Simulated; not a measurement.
# SnH6K2O6, a composed functional: a self-consistent calculation at fixed positions

Program: an electronic-structure code (development build), plane waves with its own PAW datasets. The cell is strained, with displaced atoms. It was generated, and needn't be a real material.

## Input

Lengths are in Å, energies in eV and positions fractional. Keys for the starting density, mixing and convergence are left out.

```yaml
crystal:
  lattice:
    - [3.255711, 1.883926, 4.189101]
    - [-3.23768, 1.849946, 4.190316]
    - [-0.020413, -3.700413, 4.174912]
  atoms:
    - { symbol: Sn, position: [0.997136, 0.000242, 0.003954] }
    - { symbol: H, position: [0.241427, 0.358662, 0.799812] }
    - { symbol: H, position: [0.796507, 0.233942, 0.365646] }
    - { symbol: H, position: [0.355888, 0.797718, 0.236407] }
    - { symbol: H, position: [0.763398, 0.639879, 0.202879] }
    - { symbol: H, position: [0.197107, 0.763382, 0.642021] }
    - { symbol: H, position: [0.638001, 0.207566, 0.753359] }
    - { symbol: K, position: [0.288863, 0.289973, 0.277889] }
    - { symbol: K, position: [0.713698, 0.715819, 0.714479] }
    - { symbol: O, position: [0.298643, 0.179632, 0.799044] }
    - { symbol: O, position: [0.801736, 0.295429, 0.173149] }
    - { symbol: O, position: [0.176402, 0.801086, 0.298453] }
    - { symbol: O, position: [0.708435, 0.825381, 0.197647] }
    - { symbol: O, position: [0.190567, 0.708666, 0.821559] }
    - { symbol: O, position: [0.820754, 0.197438, 0.704261] }
kpoints:
  mp_grid: { grid: [4, 4, 4], shift: [0.5, 0.5, 0.5] }
magnetization:
  spin_polarized: false
scf:
  occupations: { method: fermi_dirac }
  lower_state_search: "off"
hamiltonian:
  pseudopotentials: { kind: paw }
  xc:
    exchange: { pbe: { weight: 1.0, kappa: 0.976, mu: 0.1243 } }
    correlation: pbe
basis:
  ecutwfc: 420
```

## Result

- Free energy: -12426.7286 eV per cell, -828.4486 eV per atom (its zero depends on the PAW datasets)
- Energy extrapolated to zero smearing: -12426.7286 eV per cell
- Valence electrons: 74
- k-points at the start of the run: 32
- Spin: not polarised

Electrons near each atom are the smooth valence density's integral over a sphere (radii in Å: Sn 1.40, H 0.66, K 1.40, O 0.95). The spheres may overlap, only waves up to 11 Å⁻¹ are summed, and the values aren't ionic charges.

| Atom | Electrons |
|---|---|
| Sn 1 | 13.04 |
| H 2 | 1.11 |
| H 3 | 0.97 |
| H 4 | 1.11 |
| H 5 | 1.04 |
| H 6 | 1.16 |
| H 7 | 1.08 |
| K 8 | 7.87 |
| K 9 | 7.87 |
| O 10 | 5.88 |
| O 11 | 5.85 |
| O 12 | 5.89 |
| O 13 | 5.88 |
| O 14 | 5.91 |
| O 15 | 5.88 |

Long-wave Fourier components of the smooth valence density, as its integral over the cell times exp(-iG·r), in electrons:

| h k l | d, Å | Re | Im |
|---|---|---|---|
| 1 0 0 | 5.145 | 13.0 | 0.41 |
| 0 1 0 | 5.107 | 12.9 | 0.01 |
| 0 0 1 | 5.079 | 13.0 | -0.15 |
| 0 1 1 | 4.188 | 7.99 | -0.42 |
| 1 1 1 | 4.185 | 9.87 | -0.12 |
| 1 1 0 | 4.176 | 8.20 | 1.16 |
| 1 0 1 | 4.166 | 8.05 | -0.02 |
| 1 -1 0 | 3.247 | 8.95 | -0.22 |
| 1 0 -1 | 3.237 | 9.08 | 0.35 |
| 0 1 -1 | 3.208 | 8.75 | -0.34 |
| 1 -1 -1 | 2.748 | 5.95 | 0.43 |
| 2 1 1 | 2.745 | 4.25 | 0.71 |
| 1 2 1 | 2.740 | 4.42 | 0.11 |
| 1 1 2 | 2.728 | 4.89 | -0.65 |

This state isn't known to be the ground state.
